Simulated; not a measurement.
# Ir4W4As4, PBE: a self-consistent calculation at fixed positions

Program: an electronic-structure code (development build), plane waves with its own PAW datasets. The cell is a known structure type with other elements put in, at an estimated volume. It was generated, and needn't be a real material.

## Input

Lengths are in Å, energies in eV and positions fractional. Keys for the starting density, mixing and convergence are left out.

```yaml
crystal:
  lattice:
    - [6.441633, 0.0, 0.0]
    - [0.0, 3.880845, 0.0]
    - [0.0, 0.0, 7.513543]
  atoms:
    - { symbol: Ir, position: [0.855, 0.25, 0.064] }
    - { symbol: Ir, position: [0.645, 0.75, 0.564] }
    - { symbol: Ir, position: [0.355, 0.25, 0.436] }
    - { symbol: Ir, position: [0.145, 0.75, 0.936] }
    - { symbol: W, position: [0.972, 0.25, 0.684] }
    - { symbol: W, position: [0.528, 0.75, 0.184] }
    - { symbol: W, position: [0.472, 0.25, 0.816] }
    - { symbol: W, position: [0.028, 0.75, 0.316] }
    - { symbol: As, position: [0.243, 0.25, 0.122] }
    - { symbol: As, position: [0.257, 0.75, 0.622] }
    - { symbol: As, position: [0.743, 0.25, 0.378] }
    - { symbol: As, position: [0.757, 0.75, 0.878] }
kpoints:
  mp_grid: { grid: [3, 5, 3], shift: [0.0, 0.5, 0.5] }
magnetization:
  spin_polarized: false
scf:
  occupations: { method: fermi_dirac }
  lower_state_search: "off"
hamiltonian:
  pseudopotentials: { kind: paw }
  xc: pbe
basis:
  ecutwfc: 420
```

## Result

- Free energy: -108701.3439 eV per cell, -9058.4453 eV per atom (its zero depends on the PAW datasets)
- Energy extrapolated to zero smearing: -108701.1854 eV per cell
- Valence electrons: 184
- k-points at the start of the run: 12
- Spin: not polarised

Electrons near each atom are the smooth valence density's integral over a sphere (radii in Å: Ir 1.40, W 1.40, As 1.40). The spheres may overlap, only waves up to 11 Å⁻¹ are summed, and the values aren't ionic charges.

| Atom | Electrons |
|---|---|
| Ir 1 | 16.25 |
| Ir 2 | 16.25 |
| Ir 3 | 16.25 |
| Ir 4 | 16.25 |
| W 5 | 12.28 |
| W 6 | 12.28 |
| W 7 | 12.28 |
| W 8 | 12.28 |
| As 9 | 14.72 |
| As 10 | 14.72 |
| As 11 | 14.72 |
| As 12 | 14.72 |

Long-wave Fourier components of the smooth valence density, as its integral over the cell times exp(-iG·r), in electrons:

| h k l | d, Å | Re | Im |
|---|---|---|---|
| 1 0 1 | 4.890 | 15.5 | 0.00 |
| 1 0 -1 | 4.890 | 15.5 | 0.00 |
| 0 0 2 | 3.757 | 10.4 | 0.00 |
| 0 1 1 | 3.448 | -16.9 | 0.00 |
| 0 1 -1 | 3.448 | 16.9 | 0.00 |
| 1 0 2 | 3.245 | -13.3 | 0.00 |
| 1 0 -2 | 3.245 | 13.3 | 0.00 |
| 2 0 0 | 3.221 | -22.6 | 0.00 |
| 1 1 1 | 3.040 | -1.88 | 0.00 |
| 1 1 -1 | 3.040 | -1.88 | 0.00 |
| 1 -1 1 | 3.040 | 1.88 | 0.00 |
| 1 -1 -1 | 3.040 | 1.88 | 0.00 |
| 2 0 1 | 2.960 | 3.49 | 0.00 |
| 2 0 -1 | 2.960 | -3.49 | 0.00 |

This state isn't known to be the ground state.
